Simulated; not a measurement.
# O6WSr2Ru, r2SCAN +U: a self-consistent calculation at fixed positions

Program: an electronic-structure code (development build), plane waves with its own PAW datasets. The cell is a known structure type with other elements put in, at an estimated volume. It was generated, and needn't be a real material.

## Input

Lengths are in Å, energies in eV and positions fractional. Keys for the starting density, mixing and convergence are left out.

```yaml
crystal:
  lattice:
    - [0.0, 5.584886, 0.0]
    - [5.584886, 0.0, 0.0]
    - [2.792443, 2.792443, -3.976333]
  atoms:
    - { symbol: O, position: [0.227, 0.289, 0.0] }
    - { symbol: O, position: [0.289, 0.773, 0.0] }
    - { symbol: O, position: [0.773, 0.711, 0.0] }
    - { symbol: O, position: [0.711, 0.227, 0.0] }
    - { symbol: O, position: [0.255, 0.255, 0.49] }
    - { symbol: O, position: [0.745, 0.745, 0.51] }
    - { symbol: W, position: [0.5, 0.5, 0.0] }
    - { symbol: Sr, position: [0.75, 0.25, 0.5] }
    - { symbol: Sr, position: [0.25, 0.75, 0.5] }
    - { symbol: Ru, position: [0.0, 0.0, 0.0] }
kpoints:
  mp_grid: { grid: [4, 4, 5], shift: [0.5, 0.5, 0.5] }
magnetization:
  spin_polarized: true
scf:
  occupations: { method: fermi_dirac }
hamiltonian:
  pseudopotentials: { kind: paw }
  xc: r2scan
  hubbard:
    projectors: all-electron-ortho-atomic
    sites:
      - { species: Ru, l: d, u: 4.59, j: 0.76 }
      - { species: W, l: d, u: 1.79, j: 0.56 }
    double_counting: amf
basis:
  ecutwfc: 500
```

## Result

- Free energy: -26821.0612 eV per cell, -2682.1061 eV per atom (its zero depends on the PAW datasets)
- Energy extrapolated to zero smearing: -26821.0610 eV per cell
- Valence electrons: 86
- k-points at the start of the run: 40
- Spin: collinear, with every site's spin moment under 0.01 μB

Electrons near each atom are the smooth valence density's integral over a sphere (radii in Å: O 0.95, W 1.40, Sr 1.40, Ru 1.40). The spheres may overlap, only waves up to 11 Å⁻¹ are summed, and the values aren't ionic charges.

| Atom | Electrons |
|---|---|
| O 1 | 5.81 |
| O 2 | 5.81 |
| O 3 | 5.81 |
| O 4 | 5.81 |
| O 5 | 5.81 |
| O 6 | 5.81 |
| W 7 | 13.41 |
| Sr 8 | 8.03 |
| Sr 9 | 8.03 |
| Ru 10 | 15.53 |

Long-wave Fourier components of the smooth valence density, as its integral over the cell times exp(-iG·r), in electrons:

| h k l | d, Å | Re | Im |
|---|---|---|---|
| 0 1 0 | 4.570 | 1.11 | 0.00 |
| 0 1 1 | 4.570 | 1.11 | 0.00 |
| 1 0 0 | 4.570 | 1.11 | 0.00 |
| 1 0 1 | 4.570 | 1.11 | 0.00 |
| 0 0 1 | 3.976 | 19.0 | 0.00 |
| 1 1 1 | 3.949 | 18.2 | 0.00 |
| 1 -1 0 | 3.949 | 18.2 | 0.00 |
| 1 1 0 | 2.802 | 14.8 | 0.00 |
| 1 1 2 | 2.802 | 14.8 | 0.00 |
| 1 -1 1 | 2.802 | 14.8 | 0.00 |
| 1 -1 -1 | 2.802 | 14.8 | 0.00 |
| 0 2 1 | 2.792 | 16.8 | 0.00 |
| 2 0 1 | 2.792 | 16.8 | 0.00 |
| 0 1 2 | 2.395 | 2.23 | 0.00 |

This state isn't known to be the ground state.
